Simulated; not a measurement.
# Yb4Ni4Sn4, PBE: a self-consistent calculation at fixed positions

Program: an electronic-structure code (development build), plane waves with its own PAW datasets. The cell is strained, with displaced atoms. It was generated, and needn't be a real material.

## Input

Lengths are in Å, energies in eV and positions fractional. Keys for the starting density, mixing and convergence are left out.

```yaml
crystal:
  lattice:
    - [6.800466, -0.20025, -0.056196]
    - [-0.126761, 4.519281, 0.053381]
    - [-0.061467, 0.092238, 7.577023]
  atoms:
    - { symbol: Yb, position: [0.005187, 0.243641, 0.714792] }
    - { symbol: Yb, position: [0.477488, 0.765873, 0.185712] }
    - { symbol: Yb, position: [0.509573, 0.27223, 0.792175] }
    - { symbol: Yb, position: [0.971938, 0.761481, 0.327424] }
    - { symbol: Ni, position: [0.165082, 0.246383, 0.112513] }
    - { symbol: Ni, position: [0.298548, 0.712681, 0.607613] }
    - { symbol: Ni, position: [0.709962, 0.247096, 0.416911] }
    - { symbol: Ni, position: [0.793294, 0.696794, 0.940288] }
    - { symbol: Sn, position: [0.313926, 0.230276, 0.409118] }
    - { symbol: Sn, position: [0.217946, 0.727579, 0.930833] }
    - { symbol: Sn, position: [0.831547, 0.273942, 0.097633] }
    - { symbol: Sn, position: [0.705105, 0.719376, 0.576395] }
kpoints:
  mp_grid: { grid: [3, 4, 3], shift: [0.0, 0.0, 0.5] }
magnetization:
  spin_polarized: false
scf:
  occupations: { method: fermi_dirac }
  lower_state_search: "off"
hamiltonian:
  pseudopotentials: { kind: paw }
  xc: pbe
basis:
  ecutwfc: 420
```

## Result

- Free energy: -102639.3764 eV per cell, -8553.2814 eV per atom (its zero depends on the PAW datasets)
- Energy extrapolated to zero smearing: -102639.0949 eV per cell
- Valence electrons: 224
- k-points at the start of the run: 19
- Spin: not polarised

Electrons near each atom are the smooth valence density's integral over a sphere (radii in Å: Yb 1.40, Ni 1.38, Sn 1.40). The spheres may overlap, only waves up to 11 Å⁻¹ are summed, and the values aren't ionic charges.

| Atom | Electrons |
|---|---|
| Yb 1 | 22.09 |
| Yb 2 | 22.18 |
| Yb 3 | 22.12 |
| Yb 4 | 22.22 |
| Ni 5 | 17.91 |
| Ni 6 | 17.62 |
| Ni 7 | 17.74 |
| Ni 8 | 17.73 |
| Sn 9 | 12.49 |
| Sn 10 | 12.57 |
| Sn 11 | 12.71 |
| Sn 12 | 12.58 |

Long-wave Fourier components of the smooth valence density, as its integral over the cell times exp(-iG·r), in electrons:

| h k l | d, Å | Re | Im |
|---|---|---|---|
| 0 0 1 | 7.575 | -0.01 | -2.60 |
| 1 0 0 | 6.792 | 4.04 | 2.50 |
| 1 0 -1 | 5.096 | 0.97 | 2.19 |
| 1 0 1 | 5.019 | 5.77 | -7.91 |
| 0 1 0 | 4.513 | -10.7 | -1.31 |
| 0 1 1 | 3.917 | 13.9 | -8.61 |
| 1 -1 0 | 3.862 | 0.22 | 1.92 |
| 0 1 -1 | 3.838 | -22.7 | 12.2 |
| 0 0 2 | 3.787 | -12.6 | -3.81 |
| 1 1 0 | 3.663 | 3.18 | -10.8 |
| 1 -1 -1 | 3.481 | 8.01 | 7.38 |
| 1 -1 1 | 3.401 | 10.1 | 5.37 |
| 2 0 0 | 3.396 | -2.43 | 9.77 |
| 1 0 -2 | 3.330 | 26.1 | 7.23 |

This state isn't known to be the ground state.
